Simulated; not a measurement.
# Si2Ti3Sm, r2SCAN: a self-consistent calculation at fixed positions

Program: an electronic-structure code (development build), plane waves with its own PAW datasets. The cell is a known structure type with other elements put in, at an estimated volume. It was generated, and needn't be a real material.

## Input

Lengths are in Å, energies in eV and positions fractional. Keys for the starting density, mixing and convergence are left out.

```yaml
crystal:
  lattice:
    - [5.93764111, 0.0, 0.0]
    - [-2.96882006, 5.14215182, 0.0]
    - [0.0, 0.0, 3.21443501]
  atoms:
    - { symbol: Si, position: [0.3333, 0.6667, 0.0] }
    - { symbol: Si, position: [0.6666, 0.3333, 0.0] }
    - { symbol: Ti, position: [0.5, 0.0, 0.5], spin: 1.0 }
    - { symbol: Ti, position: [0.5, 0.5, 0.5], spin: 1.0 }
    - { symbol: Ti, position: [0.0, 0.5, 0.5], spin: 1.0 }
    - { symbol: Sm, position: [0.0, 0.0, 0.0], spin: 5.0 }
kpoints:
  mp_grid: { grid: [4, 4, 6], shift: [0.0, 0.0, 0.0] }
magnetization:
  spin_polarized: true
scf:
  occupations: { method: fermi_dirac }
hamiltonian:
  pseudopotentials: { kind: paw }
  xc: r2scan
basis:
  ecutwfc: 500
```

## Result

- Free energy: -17049.8398 eV per cell, -2841.6400 eV per atom (its zero depends on the PAW datasets)
- Energy extrapolated to zero smearing: -17049.7325 eV per cell
- Valence electrons: 60
- k-points at the start of the run: 52 (the crystal's symmetry wasn't imposed)
- Spin: collinear
- Total spin moment of the cell: about 5.8 μB

Electrons near each atom are the smooth valence density's integral over a sphere (radii in Å: Si 1.40, Ti 1.40, Sm 1.40). The spheres may overlap, only waves up to 11 Å⁻¹ are summed, and the values aren't ionic charges. The spin moments are the program's own, from other spheres that don't overlap.

| Atom | Electrons | Spin moment, μB |
|---|---|---|
| Si 1 | 4.23 | -0.01 |
| Si 2 | 4.23 | -0.01 |
| Ti 3 | 11.42 | -0.05 |
| Ti 4 | 11.42 | -0.11 |
| Ti 5 | 11.42 | -0.05 |
| Sm 6 | 13.80 | 5.64 |

Long-wave Fourier components of the smooth valence density, as its integral over the cell times exp(-iG·r), in electrons:

| h k l | d, Å | Re | Im |
|---|---|---|---|
| 0 1 0 | 5.142 | -0.09 | 0.00 |
| 1 0 0 | 5.142 | -0.09 | 0.00 |
| 1 -1 0 | 5.142 | -0.09 | 0.00 |
| 0 0 1 | 3.214 | -11.3 | 0.00 |
| 1 1 0 | 2.969 | 3.70 | 0.00 |
| 1 -2 0 | 2.969 | 3.72 | 0.00 |
| 2 -1 0 | 2.969 | 3.72 | 0.00 |
| 0 1 1 | 2.726 | 13.8 | 0.00 |
| 0 1 -1 | 2.726 | 13.8 | 0.00 |
| 1 0 1 | 2.726 | 13.8 | 0.00 |
| 1 0 -1 | 2.726 | 13.8 | 0.00 |
| 1 -1 1 | 2.726 | 13.8 | 0.00 |
| 1 -1 -1 | 2.726 | 13.8 | 0.00 |
| 0 2 0 | 2.571 | 25.8 | 0.00 |

This state isn't known to be the ground state. An open f shell has many self-consistent states, and a run often ends in a higher one.
